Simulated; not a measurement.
# MoNi4, PBE: a self-consistent calculation at fixed positions

Program: an electronic-structure code (development build), plane waves with its own PAW datasets. The cell matches entry 1523776 of the Crystallography Open Database, at 0.977 times its volume per atom.

## Input

Lengths are in Å, energies in eV and positions fractional. Keys for the starting density, mixing and convergence are left out.

```yaml
crystal:
  lattice:
    - [0.0, 0.0, 3.535958]
    - [2.837497, -2.837497, 1.767979]
    - [2.837497, 2.837497, -1.767979]
  atoms:
    - { symbol: Mo, position: [0.0, 0.0, 0.0] }
    - { symbol: Ni, position: [0.4, 0.8, 0.6] }
    - { symbol: Ni, position: [0.2, 0.4, 0.8] }
    - { symbol: Ni, position: [0.6, 0.2, 0.4] }
    - { symbol: Ni, position: [0.8, 0.6, 0.2] }
kpoints:
  mp_grid: { grid: [6, 5, 5], shift: [0.5, 0.5, 0.5] }
magnetization:
  spin_polarized: false
scf:
  occupations: { method: fermi_dirac }
  lower_state_search: "off"
hamiltonian:
  pseudopotentials: { kind: paw }
  xc: pbe
basis:
  ecutwfc: 420
```

## Result

- Free energy: -28315.4098 eV per cell, -5663.0820 eV per atom (its zero depends on the PAW datasets)
- Energy extrapolated to zero smearing: -28315.3260 eV per cell
- Valence electrons: 86
- k-points at the start of the run: 75
- Spin: not polarised

Electrons near each atom are the smooth valence density's integral over a sphere (radii in Å: Mo 1.40, Ni 1.38). The spheres may overlap, only waves up to 11 Å⁻¹ are summed, and the values aren't ionic charges.

| Atom | Electrons |
|---|---|
| Mo 1 | 12.98 |
| Ni 2 | 18.09 |
| Ni 3 | 18.09 |
| Ni 4 | 18.09 |
| Ni 5 | 18.09 |

Long-wave Fourier components of the smooth valence density, as its integral over the cell times exp(-iG·r), in electrons:

| h k l | d, Å | Re | Im |
|---|---|---|---|
| 0 0 1 | 4.013 | -5.41 | 0.00 |
| 0 1 0 | 4.013 | -5.41 | 0.00 |
| 1 0 0 | 3.001 | -5.95 | 0.00 |
| 1 0 -1 | 3.001 | -5.95 | 0.00 |
| 1 1 -1 | 3.001 | -5.95 | 0.00 |
| 1 1 0 | 3.001 | -5.95 | 0.00 |
| 0 1 -1 | 2.837 | -6.05 | 0.00 |
| 0 1 1 | 2.837 | -6.05 | 0.00 |
| 1 1 -2 | 2.062 | 47.3 | 0.00 |
| 1 0 1 | 2.062 | 47.3 | 0.00 |
| 1 0 -2 | 2.062 | -6.15 | 0.00 |
| 1 2 -1 | 2.062 | -6.15 | 0.00 |
| 1 -1 0 | 2.062 | -6.15 | 0.00 |
| 1 -1 -1 | 2.062 | 47.3 | 0.00 |

This state isn't known to be the ground state.
